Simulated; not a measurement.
# Se2Mg3, r2SCAN: a self-consistent calculation at fixed positions

Program: an electronic-structure code (development build), plane waves with its own PAW datasets. The system is an isolated atom, molecule or cluster in a periodic box.

## Input

Lengths are in Å, energies in eV and positions fractional. Keys for the starting density, mixing and convergence are left out.

```yaml
crystal:
  lattice:
    - [12.03047, 0.0, 0.0]
    - [0.0, 14.197064, 0.0]
    - [0.0, 0.0, 13.694646]
  atoms:
    - { symbol: Se, position: [0.581069097, 0.441506821, 0.482120073] }
    - { symbol: Mg, position: [0.461013602, 0.563999089, 0.526695162] }
    - { symbol: Mg, position: [0.418930903, 0.360879039, 0.407900697] }
    - { symbol: Se, position: [0.499256572, 0.645001562, 0.368022351] }
    - { symbol: Mg, position: [0.526753023, 0.354998438, 0.631977649] }
kpoints:
  mp_grid: { grid: [1, 1, 1], shift: [0.0, 0.0, 0.0] }
magnetization:
  spin_polarized: false
scf:
  occupations: { method: fermi_dirac, width: 0.0112 }
  lower_state_search: "off"
hamiltonian:
  pseudopotentials: { kind: paw }
  xc: r2scan
basis:
  ecutwfc: 500
```

## Result

- Free energy: -16731.7801 eV per cell, -3346.3560 eV per atom (its zero depends on the PAW datasets)
- Energy extrapolated to zero smearing: -16731.7800 eV per cell
- Valence electrons: 62
- k-points at the start of the run: 1
- Spin: not polarised

Electrons near each atom are the smooth valence density's integral over a sphere (radii in Å: Se 1.40, Mg 1.40). The spheres may overlap, only waves up to 11 Å⁻¹ are summed, and the values aren't ionic charges.

| Atom | Electrons |
|---|---|
| Se 1 | 15.12 |
| Mg 2 | 8.94 |
| Mg 3 | 8.73 |
| Se 4 | 14.81 |
| Mg 5 | 8.76 |

Long-wave Fourier components of the smooth valence density, as its integral over the cell times exp(-iG·r), in electrons:

| h k l | d, Å | Re | Im |
|---|---|---|---|
| 0 1 0 | 14.197 | -45.4 | -4.20 |
| 0 0 1 | 13.695 | -50.5 | -10.3 |
| 1 0 0 | 12.030 | -56.4 | 2.20 |
| 0 1 1 | 9.856 | 47.8 | 11.0 |
| 0 1 -1 | 9.856 | 28.6 | -1.80 |
| 1 1 0 | 9.178 | 42.4 | -0.50 |
| 1 -1 0 | 9.178 | 39.8 | -5.40 |
| 1 0 1 | 9.038 | 43.2 | 6.76 |
| 1 0 -1 | 9.038 | 48.2 | -11.7 |
| 1 1 1 | 7.624 | -44.5 | -3.22 |
| 1 1 -1 | 7.624 | -27.3 | 3.22 |
| 1 -1 1 | 7.624 | -22.1 | -2.01 |
| 1 -1 -1 | 7.624 | -44.0 | 14.3 |
| 0 2 0 | 7.098 | 9.70 | 6.64 |

This state isn't known to be the ground state.
